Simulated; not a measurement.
# Au6Li2Yb2P2, PBE: a self-consistent calculation at fixed positions

Program: an electronic-structure code (development build), plane waves with its own PAW datasets. The cell is a stack of two films. It was generated, and needn't be a real material.

## Input

Lengths are in Å, energies in eV and positions fractional. Keys for the starting density, mixing and convergence are left out.

```yaml
crystal:
  lattice:
    - [4.039596, -0.125724, -0.015936]
    - [0.125724, -3.951834, 0.001124]
    - [-0.057344, -0.004046, 13.841015]
  atoms:
    - { symbol: Au, position: [0.994065, 0.914787, 0.067743] }
    - { symbol: Au, position: [0.941365, 0.920494, 0.360914] }
    - { symbol: Au, position: [0.444353, 0.472757, 0.073363] }
    - { symbol: Au, position: [0.426461, 0.428516, 0.359693] }
    - { symbol: Au, position: [0.95417, 0.474554, 0.211644] }
    - { symbol: Au, position: [0.984335, 0.418931, 0.495592] }
    - { symbol: Li, position: [0.455633, 0.911978, 0.204911] }
    - { symbol: Li, position: [0.461772, 0.931253, 0.496947] }
    - { symbol: Yb, position: [0.66604, 0.51781, 0.687611] }
    - { symbol: Yb, position: [0.157422, 0.073112, 0.882606] }
    - { symbol: P, position: [0.207607, 0.037352, 0.687426] }
    - { symbol: P, position: [0.669264, 0.543443, 0.884216] }
kpoints:
  mp_grid: { grid: [5, 5, 2], shift: [0.0, 0.5, 0.0] }
magnetization:
  spin_polarized: false
scf:
  occupations: { method: fermi_dirac }
  lower_state_search: "off"
hamiltonian:
  pseudopotentials: { kind: paw }
  xc: pbe
basis:
  ecutwfc: 420
```

## Result

- Free energy: -108411.8869 eV per cell, -9034.3239 eV per atom (its zero depends on the PAW datasets)
- Energy extrapolated to zero smearing: -108411.7221 eV per cell
- Valence electrons: 178
- k-points at the start of the run: 26
- Spin: not polarised

Electrons near each atom are the smooth valence density's integral over a sphere (radii in Å: Au 1.40, Li 1.40, Yb 1.40, P 1.39). The spheres may overlap, only waves up to 11 Å⁻¹ are summed, and the values aren't ionic charges.

| Atom | Electrons |
|---|---|
| Au 1 | 18.01 |
| Au 2 | 17.96 |
| Au 3 | 17.95 |
| Au 4 | 17.95 |
| Au 5 | 17.94 |
| Au 6 | 17.91 |
| Li 7 | 3.01 |
| Li 8 | 2.85 |
| Yb 9 | 22.09 |
| Yb 10 | 22.13 |
| P 11 | 4.52 |
| P 12 | 4.53 |

Long-wave Fourier components of the smooth valence density, as its integral over the cell times exp(-iG·r), in electrons:

| h k l | d, Å | Re | Im |
|---|---|---|---|
| 0 0 1 | 13.841 | 3.75 | -20.7 |
| 0 0 2 | 6.920 | 1.81 | 6.38 |
| 0 0 3 | 4.614 | 12.2 | -23.3 |
| 1 0 0 | 4.034 | 25.5 | -1.02 |
| 0 1 0 | 3.946 | -26.5 | -7.83 |
| 1 0 -1 | 3.881 | 4.22 | -4.30 |
| 1 0 1 | 3.864 | -1.91 | -31.7 |
| 0 1 1 | 3.796 | 27.4 | 11.7 |
| 0 1 -1 | 3.794 | 17.7 | -4.70 |
| 1 0 -2 | 3.497 | -11.5 | -25.3 |
| 1 0 2 | 3.473 | 30.7 | -3.80 |
| 0 0 4 | 3.460 | -26.0 | 3.22 |
| 0 1 2 | 3.429 | 23.1 | 27.0 |
| 0 1 -2 | 3.426 | 1.61 | -33.5 |

This state isn't known to be the ground state.
